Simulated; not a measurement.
# SmCo, r2SCAN +U with spin-orbit coupling: a self-consistent calculation at fixed positions

Program: an electronic-structure code (development build), plane waves with its own PAW datasets. The cell is a known structure type with other elements put in, then strained and with its atoms displaced. It was generated, and needn't be a real material.

## Input

Lengths are in Å, energies in eV and positions fractional. Keys for the starting density, mixing and convergence are left out.

```yaml
crystal:
  lattice:
    - [3.585545, -0.05169, 0.015919]
    - [-0.05169, 3.347771, 0.000142]
    - [0.015919, 0.000142, 3.551823]
  atoms:
    - { symbol: Sm, position: [0.51717, 0.502236, 0.474888] }
    - { symbol: Co, position: [0.011911, 0.990609, 0.005148] }
kpoints:
  mp_grid: { grid: [5, 5, 5], shift: [0.5, 0.5, 0.0] }
magnetization:
  noncollinear: true
  spin_orbit: true
scf:
  occupations: { method: gaussian, width: 0.0342 }
hamiltonian:
  pseudopotentials: { kind: paw_fr }
  xc: r2scan
  hubbard:
    projectors: all-electron-ortho-atomic
    sites: [{ species: Co, l: d, u_eff: 7.26 }]
basis:
  ecutwfc: 500
```

## Result

- Free energy: -13361.6364 eV per cell, -6680.8182 eV per atom (its zero depends on the PAW datasets)
- Energy extrapolated to zero smearing: -13361.6353 eV per cell
- Valence electrons: 33
- k-points at the start of the run: 63
- Spin: spinor wavefunctions, with every site's spin moment under 0.01 μB

Electrons near each atom are the smooth valence density's integral over a sphere (radii in Å: Sm 1.40, Co 1.39). The spheres may overlap, only waves up to 11 Å⁻¹ are summed, and the values aren't ionic charges.

| Atom | Electrons |
|---|---|
| Sm 1 | 13.79 |
| Co 2 | 16.42 |

Eigenvalues of the Hubbard occupation matrices (spin and orbital together):

- Co 2 3d: 0.07 0.07 0.94 0.94 0.96 0.96 0.96 0.96 0.96 0.96

Long-wave Fourier components of the smooth valence density, as its integral over the cell times exp(-iG·r), in electrons:

| h k l | d, Å | Re | Im |
|---|---|---|---|
| 1 0 0 | 3.584 | 3.65 | 0.06 |
| 0 0 1 | 3.552 | 3.76 | -2.03 |
| 0 1 0 | 3.347 | 3.77 | 0.92 |
| 1 0 1 | 2.534 | 18.6 | -0.87 |
| 1 0 -1 | 2.512 | 18.2 | -2.35 |
| 1 -1 0 | 2.483 | 18.2 | -2.17 |
| 0 1 1 | 2.436 | 18.0 | 1.28 |
| 0 1 -1 | 2.435 | 17.9 | -0.15 |
| 1 1 0 | 2.410 | 17.8 | -1.00 |
| 1 -1 1 | 2.041 | 4.28 | -1.96 |
| 1 -1 -1 | 2.030 | 4.53 | 0.34 |
| 1 1 1 | 2.000 | 4.43 | -0.65 |
| 1 1 -1 | 1.989 | 4.62 | 1.58 |
| 2 0 0 | 1.792 | 12.6 | -2.17 |

A later search on this cell and these settings reached a lower state, so the state above isn't the ground state. An open f shell has many self-consistent states, and a run often ends in a higher one.
